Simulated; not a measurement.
# P8Pa6, PBE: a self-consistent calculation at fixed positions

Program: an electronic-structure code (development build), plane waves with its own PAW datasets. The cell is strained, with displaced atoms. It was generated, and needn't be a real material.

## Input

Lengths are in Å, energies in eV and positions fractional. Keys for the starting density, mixing and convergence are left out.

```yaml
crystal:
  lattice:
    - [-4.022618, 4.130189, 4.116028]
    - [4.17397, -4.092455, 4.229646]
    - [3.940549, 4.010387, -4.078293]
  atoms:
    - { symbol: P, position: [0.140176, 0.137956, 0.192131] }
    - { symbol: P, position: [0.813554, 0.51902, 0.004835] }
    - { symbol: P, position: [0.511021, 0.022672, 0.346038] }
    - { symbol: P, position: [0.024126, 0.861116, 0.539288] }
    - { symbol: P, position: [0.354282, 0.513725, 0.027073] }
    - { symbol: P, position: [0.616878, 0.621677, 0.669787] }
    - { symbol: P, position: [0.996942, 0.345479, 0.495522] }
    - { symbol: P, position: [0.540336, 0.978893, 0.834451] }
    - { symbol: Pa, position: [0.246717, 0.6583, 0.387761] }
    - { symbol: Pa, position: [0.381995, 0.273239, 0.635656] }
    - { symbol: Pa, position: [0.752614, 0.862383, 0.128434] }
    - { symbol: Pa, position: [0.113906, 0.742085, 0.841665] }
    - { symbol: Pa, position: [0.615385, 0.396574, 0.254385] }
    - { symbol: Pa, position: [0.842741, 0.130296, 0.753587] }
kpoints:
  mp_grid: { grid: [3, 3, 3], shift: [0.5, 0.5, 0.0] }
magnetization:
  spin_polarized: false
scf:
  occupations: { method: gaussian, width: 0.2108 }
  lower_state_search: "off"
hamiltonian:
  pseudopotentials: { kind: paw }
  xc: pbe
basis:
  ecutwfc: 420
```

## Result

- Free energy: -87946.1749 eV per cell, -6281.8696 eV per atom (its zero depends on the PAW datasets)
- Energy extrapolated to zero smearing: -87945.9832 eV per cell
- Valence electrons: 118
- k-points at the start of the run: 14
- Spin: not polarised

Electrons near each atom are the smooth valence density's integral over a sphere (radii in Å: P 1.39, Pa 1.40). The spheres may overlap, only waves up to 11 Å⁻¹ are summed, and the values aren't ionic charges.

| Atom | Electrons |
|---|---|
| P 1 | 4.80 |
| P 2 | 4.99 |
| P 3 | 4.80 |
| P 4 | 4.96 |
| P 5 | 4.88 |
| P 6 | 5.07 |
| P 7 | 4.78 |
| P 8 | 5.08 |
| Pa 9 | 9.82 |
| Pa 10 | 10.00 |
| Pa 11 | 9.97 |
| Pa 12 | 9.82 |
| Pa 13 | 9.80 |
| Pa 14 | 9.86 |

Long-wave Fourier components of the smooth valence density, as the integral over the cell of the density times exp(-iG·r), in electrons:

| h k l | d, Å | Re | Im |
|---|---|---|---|
| 0 1 0 | 5.925 | -2.03 | 2.96 |
| 1 0 0 | 5.854 | -2.62 | 2.50 |
| 1 -1 0 | 5.804 | 0.79 | -1.30 |
| 0 1 -1 | 5.797 | -0.64 | 1.33 |
| 1 0 -1 | 5.710 | -0.25 | 4.62 |
| 0 0 1 | 5.687 | -2.51 | 2.13 |
| 1 1 -1 | 4.171 | 1.88 | -1.80 |
| 1 -1 1 | 4.069 | 2.32 | -2.00 |
| 1 -1 -1 | 4.055 | 3.75 | 4.30 |
| 0 2 -1 | 3.419 | -2.31 | 10.6 |
| 1 1 0 | 3.417 | 8.45 | 12.5 |
| 1 -2 0 | 3.387 | 0.68 | 15.2 |
| 1 -2 1 | 3.367 | -4.03 | -15.5 |
| 2 0 -1 | 3.356 | 2.28 | -8.74 |

This state isn't known to be the ground state.
